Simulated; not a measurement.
# Bi2O2Br2Sb, LDA: a self-consistent calculation at fixed positions

Program: an electronic-structure code (development build), plane waves with its own PAW datasets. The cell is a crystal's, with a point defect. It was generated, and needn't be a real material.

## Input

Lengths are in Å, energies in eV and positions fractional. Keys for the starting density, mixing and convergence are left out.

```yaml
crystal:
  lattice:
    - [4.259792, 0.091343, 0.005676]
    - [0.091343, 4.422427, 0.131459]
    - [0.011742, 0.271973, 8.70873]
  atoms:
    - { symbol: Bi, position: [0.046711, 0.48628, 0.152847] }
    - { symbol: Bi, position: [0.489978, 0.024898, 0.817895] }
    - { symbol: O, position: [0.911296, 0.029999, 0.055812] }
    - { symbol: O, position: [0.531907, 0.495081, 0.985137] }
    - { symbol: Br, position: [0.997257, 0.511407, 0.625394] }
    - { symbol: Br, position: [0.562608, 0.048108, 0.338038] }
    - { symbol: Sb, position: [0.016227, 0.09938, 0.44629] }
kpoints:
  mp_grid: { grid: [4, 4, 2], shift: [0.5, 0.5, 0.0] }
magnetization:
  spin_polarized: false
scf:
  occupations: { method: fermi_dirac }
  lower_state_search: "off"
hamiltonian:
  pseudopotentials: { kind: paw }
  xc: lda
basis:
  ecutwfc: 420
```

## Result

- Free energy: -36998.8032 eV per cell, -5285.5433 eV per atom (its zero depends on the PAW datasets)
- Energy extrapolated to zero smearing: -36998.7305 eV per cell
- Valence electrons: 71
- k-points at the start of the run: 16
- Spin: not polarised

Electrons near each atom are the smooth valence density's integral over a sphere (radii in Å: Bi 1.40, O 0.95, Br 1.40, Sb 1.40). The spheres may overlap, only waves up to 11 Å⁻¹ are summed, and the values aren't ionic charges.

| Atom | Electrons |
|---|---|
| Bi 1 | 12.63 |
| Bi 2 | 12.50 |
| O 3 | 5.41 |
| O 4 | 5.37 |
| Br 5 | 6.13 |
| Br 6 | 6.51 |
| Sb 7 | 13.59 |

Long-wave Fourier components of the smooth valence density, as its integral over the cell times exp(-iG·r), in electrons:

| h k l | d, Å | Re | Im |
|---|---|---|---|
| 0 0 1 | 8.697 | 4.06 | -5.66 |
| 0 1 0 | 4.413 | 8.84 | -11.4 |
| 0 0 2 | 4.348 | 5.44 | 2.14 |
| 1 0 0 | 4.257 | 10.5 | 0.77 |
| 0 1 1 | 4.036 | -12.4 | 9.95 |
| 0 1 -1 | 3.842 | -6.23 | -1.54 |
| 1 0 1 | 3.825 | -10.4 | -14.0 |
| 1 0 -1 | 3.822 | -10.3 | 17.7 |
| 0 1 2 | 3.196 | 5.29 | 17.3 |
| 1 1 0 | 3.130 | -5.91 | -0.66 |
| 1 0 2 | 3.043 | 8.55 | -13.5 |
| 1 0 -2 | 3.041 | 10.0 | 18.6 |
| 0 1 -2 | 3.007 | -3.04 | -22.5 |
| 1 -1 0 | 3.002 | -5.29 | 7.71 |

This state isn't known to be the ground state.
